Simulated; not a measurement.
# PtSe2, PBE: a self-consistent calculation at fixed positions

Program: an electronic-structure code (development build), plane waves with its own PAW datasets. The cell is a known structure type with other elements put in, at an estimated volume. It was generated, and needn't be a real material.

## Input

Lengths are in Å, energies in eV and positions fractional. Keys for the starting density, mixing and convergence are left out.

```yaml
crystal:
  lattice:
    - [1.897541, 3.286635, 0.0]
    - [-1.897541, 3.286635, 0.0]
    - [0.0, 0.0, 4.922249]
  atoms:
    - { symbol: Pt, position: [0.0, 0.0, 0.0] }
    - { symbol: Se, position: [0.33333, 0.33334, 0.25] }
    - { symbol: Se, position: [0.66667, 0.66666, 0.75] }
kpoints:
  mp_grid: { grid: [6, 6, 4], shift: [0.0, 0.0, 0.0] }
magnetization:
  spin_polarized: false
scf:
  occupations: { method: fermi_dirac, width: 0.0175 }
  lower_state_search: "off"
hamiltonian:
  pseudopotentials: { kind: paw }
  xc: pbe
basis:
  ecutwfc: 420
```

## Result

- Free energy: -23462.2767 eV per cell, -7820.7589 eV per atom (its zero depends on the PAW datasets)
- Energy extrapolated to zero smearing: -23462.2755 eV per cell
- Valence electrons: 50
- k-points at the start of the run: 24
- Spin: not polarised

Electrons near each atom are the smooth valence density's integral over a sphere (radii in Å: Pt 1.40, Se 1.40). The spheres may overlap, only waves up to 11 Å⁻¹ are summed, and the values aren't ionic charges.

| Atom | Electrons |
|---|---|
| Pt 1 | 17.18 |
| Se 2 | 15.09 |
| Se 3 | 15.09 |

Long-wave Fourier components of the smooth valence density, as its integral over the cell times exp(-iG·r), in electrons:

| h k l | d, Å | Re | Im |
|---|---|---|---|
| 0 0 1 | 4.922 | 14.6 | 0.00 |
| 1 0 0 | 3.287 | 0.26 | 0.00 |
| 0 1 0 | 3.287 | 0.26 | 0.00 |
| 1 1 0 | 3.287 | 0.26 | 0.00 |
| 0 1 1 | 2.733 | -7.78 | 0.00 |
| 0 1 -1 | 2.733 | 27.5 | 0.00 |
| 1 0 1 | 2.733 | -7.78 | 0.00 |
| 1 0 -1 | 2.733 | 27.5 | 0.00 |
| 1 1 1 | 2.733 | 27.5 | 0.00 |
| 1 1 -1 | 2.733 | -7.78 | 0.00 |
| 0 0 2 | 2.461 | -10.0 | 0.00 |
| 1 0 2 | 1.970 | 13.8 | 0.00 |
| 1 0 -2 | 1.970 | 13.8 | 0.00 |
| 0 1 2 | 1.970 | 13.8 | 0.00 |

This state isn't known to be the ground state.
